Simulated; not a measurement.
# P4Ir4Ba2, a composed functional: a self-consistent calculation at fixed positions

Program: an electronic-structure code (development build), plane waves with its own PAW datasets. The cell is strained, with displaced atoms. It was generated, and needn't be a real material.

## Input

Lengths are in Å, energies in eV and positions fractional. Keys for the starting density, mixing and convergence are left out.

```yaml
crystal:
  lattice:
    - [0.101379, 7.722763, 0.035758]
    - [3.91953, 0.050689, -0.090971]
    - [2.130027, 1.927554, -6.262782]
  atoms:
    - { symbol: P, position: [0.182817, 0.344707, 0.301416] }
    - { symbol: P, position: [0.691103, 0.319113, 0.276826] }
    - { symbol: P, position: [0.311415, 0.670115, 0.701143] }
    - { symbol: P, position: [0.806964, 0.572636, 0.726252] }
    - { symbol: Ir, position: [0.377857, 0.277356, 0.499576] }
    - { symbol: Ir, position: [0.902564, 0.24703, 0.493333] }
    - { symbol: Ir, position: [0.103196, 0.721242, 0.528251] }
    - { symbol: Ir, position: [0.596069, 0.755251, 0.502999] }
    - { symbol: Ba, position: [0.013521, 0.949707, 0.996147] }
    - { symbol: Ba, position: [0.495815, 0.993714, 0.020859] }
kpoints:
  mp_grid: { grid: [3, 5, 3], shift: [0.5, 0.0, 0.5] }
magnetization:
  spin_polarized: false
scf:
  occupations: { method: fermi_dirac }
  lower_state_search: "off"
hamiltonian:
  pseudopotentials: { kind: paw }
  xc: { exchange: r2scan, correlation: pbesol }
basis:
  ecutwfc: 500
```

## Result

- Free energy: -62850.7155 eV per cell, -6285.0715 eV per atom (its zero depends on the PAW datasets)
- Energy extrapolated to zero smearing: -62850.6340 eV per cell
- Valence electrons: 108
- k-points at the start of the run: 23
- Spin: not polarised

Electrons near each atom are the smooth valence density's integral over a sphere (radii in Å: P 1.39, Ir 1.40, Ba 1.40). The spheres may overlap, only waves up to 11 Å⁻¹ are summed, and the values aren't ionic charges.

| Atom | Electrons |
|---|---|
| P 1 | 5.50 |
| P 2 | 5.05 |
| P 3 | 5.64 |
| P 4 | 5.08 |
| Ir 5 | 16.55 |
| Ir 6 | 16.48 |
| Ir 7 | 16.60 |
| Ir 8 | 16.46 |
| Ba 9 | 7.45 |
| Ba 10 | 7.44 |

Long-wave Fourier components of the smooth valence density, as its integral over the cell times exp(-iG·r), in electrons:

| h k l | d, Å | Re | Im |
|---|---|---|---|
| 1 0 0 | 7.395 | 1.20 | -3.18 |
| 0 0 1 | 6.221 | -48.1 | 1.48 |
| 1 0 1 | 5.623 | 0.91 | 4.66 |
| 1 0 -1 | 4.202 | -2.31 | 0.19 |
| 0 1 1 | 3.786 | 3.65 | 0.19 |
| 2 0 0 | 3.697 | 13.8 | -0.26 |
| 0 1 0 | 3.686 | -0.54 | 0.58 |
| 2 0 1 | 3.676 | -5.05 | -1.35 |
| 1 1 1 | 3.513 | 0.84 | 1.39 |
| 1 -1 0 | 3.401 | -1.43 | 2.79 |
| 1 -1 -1 | 3.243 | -2.95 | -5.30 |
| 1 0 2 | 3.217 | -2.26 | -2.54 |
| 1 1 0 | 3.205 | -0.74 | 0.86 |
| 0 0 2 | 3.111 | 40.5 | -3.68 |

This state isn't known to be the ground state.
